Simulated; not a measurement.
# Yb2N4H8, PBE: a self-consistent calculation at fixed positions

Program: an electronic-structure code (development build), plane waves with its own PAW datasets. The cell is a crystal's, with a point defect. It was generated, and needn't be a real material.

## Input

Lengths are in Å, energies in eV and positions fractional. Keys for the starting density, mixing and convergence are left out.

```yaml
crystal:
  lattice:
    - [0.046757, 4.851705, -0.172188]
    - [5.182017, 0.046757, -0.029392]
    - [2.643838, 2.621766, -5.438081]
  atoms:
    - { symbol: Yb, position: [0.008983, 0.007414, 0.991326], spin: 1.0 }
    - { symbol: Yb, position: [0.748481, 0.247083, 0.503026], spin: 1.0 }
    - { symbol: "N", position: [0.25421, 0.256837, 0.502013] }
    - { symbol: "N", position: [0.99692, 0.491569, 0.015354] }
    - { symbol: "N", position: [0.491873, 0.993965, 0.007474] }
    - { symbol: H, position: [0.755471, 0.751352, 0.493852] }
    - { symbol: H, position: [0.307525, 0.462744, 0.389927] }
    - { symbol: "N", position: [0.210739, 0.559861, 0.883607] }
    - { symbol: H, position: [0.307912, 0.15455, 0.384137] }
    - { symbol: H, position: [0.899106, 0.556665, 0.88171] }
    - { symbol: H, position: [0.429162, 0.085946, 0.121558] }
    - { symbol: H, position: [0.53801, 0.690085, 0.620605] }
    - { symbol: H, position: [0.463701, 0.795461, 0.103482] }
    - { symbol: H, position: [0.84805, 0.680856, 0.619118] }
kpoints:
  mp_grid: { grid: [4, 4, 4], shift: [0.0, 0.5, 0.5] }
magnetization:
  spin_polarized: true
scf:
  occupations: { method: fermi_dirac }
hamiltonian:
  pseudopotentials: { kind: paw }
  xc: pbe
total_charge: -1
basis:
  ecutwfc: 420
```

## Result

- Free energy: -29237.5719 eV per cell, -2088.3980 eV per atom (its zero depends on the PAW datasets)
- Energy extrapolated to zero smearing: -29237.4710 eV per cell
- Valence electrons: 77
- k-points at the start of the run: 32
- Spin: collinear, with every site's spin moment under 0.01 μB

Electrons near each atom are the smooth valence density's integral over a sphere (radii in Å: Yb 1.40, N 1.02, H 0.66). The spheres may overlap, only waves up to 11 Å⁻¹ are summed, and the values aren't ionic charges.

| Atom | Electrons |
|---|---|
| Yb 1 | 22.23 |
| Yb 2 | 22.18 |
| N 3 | 5.33 |
| N 4 | 6.54 |
| N 5 | 5.44 |
| H 6 | 0.72 |
| H 7 | 1.06 |
| N 8 | 6.37 |
| H 9 | 0.92 |
| H 10 | 0.84 |
| H 11 | 1.04 |
| H 12 | 0.64 |
| H 13 | 1.15 |
| H 14 | 0.65 |

Long-wave Fourier components of the smooth valence density, as its integral over the cell times exp(-iG·r), in electrons:

| h k l | d, Å | Re | Im |
|---|---|---|---|
| 0 0 1 | 5.328 | 5.97 | 3.55 |
| 0 1 1 | 4.678 | 15.8 | 21.0 |
| 0 1 0 | 4.641 | 15.6 | -21.5 |
| 1 0 1 | 4.526 | 21.0 | -17.2 |
| 1 0 0 | 4.301 | 18.4 | 10.4 |
| 1 1 1 | 3.570 | -4.76 | 0.99 |
| 1 -1 0 | 3.506 | -4.70 | 2.48 |
| 1 1 2 | 3.047 | 17.5 | 1.54 |
| 1 -1 1 | 2.987 | 17.4 | 1.49 |
| 1 0 2 | 2.961 | 20.3 | 15.3 |
| 0 1 2 | 2.944 | 16.2 | -21.5 |
| 0 1 -1 | 2.916 | 16.2 | 21.1 |
| 1 1 0 | 2.891 | 19.9 | 0.84 |
| 1 -1 -1 | 2.874 | 20.0 | 1.26 |

This state isn't known to be the ground state.
